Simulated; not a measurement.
# H4COCl6, a composed functional: a self-consistent calculation at fixed positions

Program: an electronic-structure code (development build), plane waves with its own PAW datasets. The cell is a known structure type with other elements put in, then strained and with its atoms displaced. It was generated, and needn't be a real material.

## Input

Lengths are in Å, energies in eV and positions fractional. Keys for the starting density, mixing and convergence are left out.

```yaml
crystal:
  lattice:
    - [5.431783, 3.136033, 2.464948]
    - [-5.432062, 3.136491, 2.46498]
    - [0.000258, -6.271303, 2.46341]
  atoms:
    - { symbol: H, position: [0.298453, 0.299778, 0.309111] }
    - { symbol: H, position: [0.331347, 0.317661, 0.069745] }
    - { symbol: H, position: [0.07811, 0.328926, 0.334237] }
    - { symbol: H, position: [0.324246, 0.046692, 0.335061] }
    - { symbol: C, position: [0.485377, 0.511455, 0.50471] }
    - { symbol: O, position: [0.657595, 0.648489, 0.644952] }
    - { symbol: Cl, position: [0.144113, 0.147742, 0.814893] }
    - { symbol: Cl, position: [0.781809, 0.110888, 0.101177] }
    - { symbol: Cl, position: [0.10943, 0.780226, 0.127915] }
    - { symbol: Cl, position: [0.568856, 0.559929, 0.083734] }
    - { symbol: Cl, position: [0.066076, 0.55113, 0.527648] }
    - { symbol: Cl, position: [0.56532, 0.103774, 0.533902] }
kpoints:
  mp_grid: { grid: [3, 3, 3], shift: [0.5, 0.5, 0.5] }
magnetization:
  spin_polarized: false
scf:
  occupations: { method: fermi_dirac }
  lower_state_search: "off"
hamiltonian:
  pseudopotentials: { kind: paw }
  xc: { exchange: rpbe, correlation: lyp }
basis:
  ecutwfc: 420
```

## Result

- Free energy: -7388.5100 eV per cell, -615.7092 eV per atom (its zero depends on the PAW datasets)
- Energy extrapolated to zero smearing: -7388.3221 eV per cell
- Valence electrons: 56
- k-points at the start of the run: 14
- Spin: not polarised

Electrons near each atom are the smooth valence density's integral over a sphere (radii in Å: H 0.66, C 1.06, O 0.95, Cl 1.28). The spheres may overlap, only waves up to 11 Å⁻¹ are summed, and the values aren't ionic charges.

| Atom | Electrons |
|---|---|
| H 1 | 0.48 |
| H 2 | 0.56 |
| H 3 | 0.52 |
| H 4 | 0.58 |
| C 5 | 4.73 |
| O 6 | 5.95 |
| Cl 7 | 6.06 |
| Cl 8 | 5.98 |
| Cl 9 | 6.03 |
| Cl 10 | 6.01 |
| Cl 11 | 6.05 |
| Cl 12 | 6.11 |

Long-wave Fourier components of the smooth valence density, as its integral over the cell times exp(-iG·r), in electrons:

| h k l | d, Å | Re | Im |
|---|---|---|---|
| 0 1 0 | 5.814 | -3.84 | 0.03 |
| 1 0 0 | 5.814 | -2.50 | 1.63 |
| 0 0 1 | 5.812 | -2.19 | -1.02 |
| 1 -1 0 | 5.432 | 4.38 | -0.87 |
| 0 1 -1 | 5.432 | 4.15 | -0.05 |
| 1 0 -1 | 5.431 | 4.75 | 0.61 |
| 1 1 -1 | 3.969 | 3.85 | 4.53 |
| 1 -1 1 | 3.969 | 6.14 | 6.94 |
| 1 -1 -1 | 3.968 | 6.89 | -5.66 |
| 1 1 0 | 3.441 | 2.22 | 0.35 |
| 1 0 1 | 3.440 | 4.19 | -1.13 |
| 0 1 1 | 3.440 | 6.39 | -1.02 |
| 0 2 -1 | 3.205 | -11.5 | 3.33 |
| 1 -2 0 | 3.205 | -13.0 | -1.57 |

This state isn't known to be the ground state.
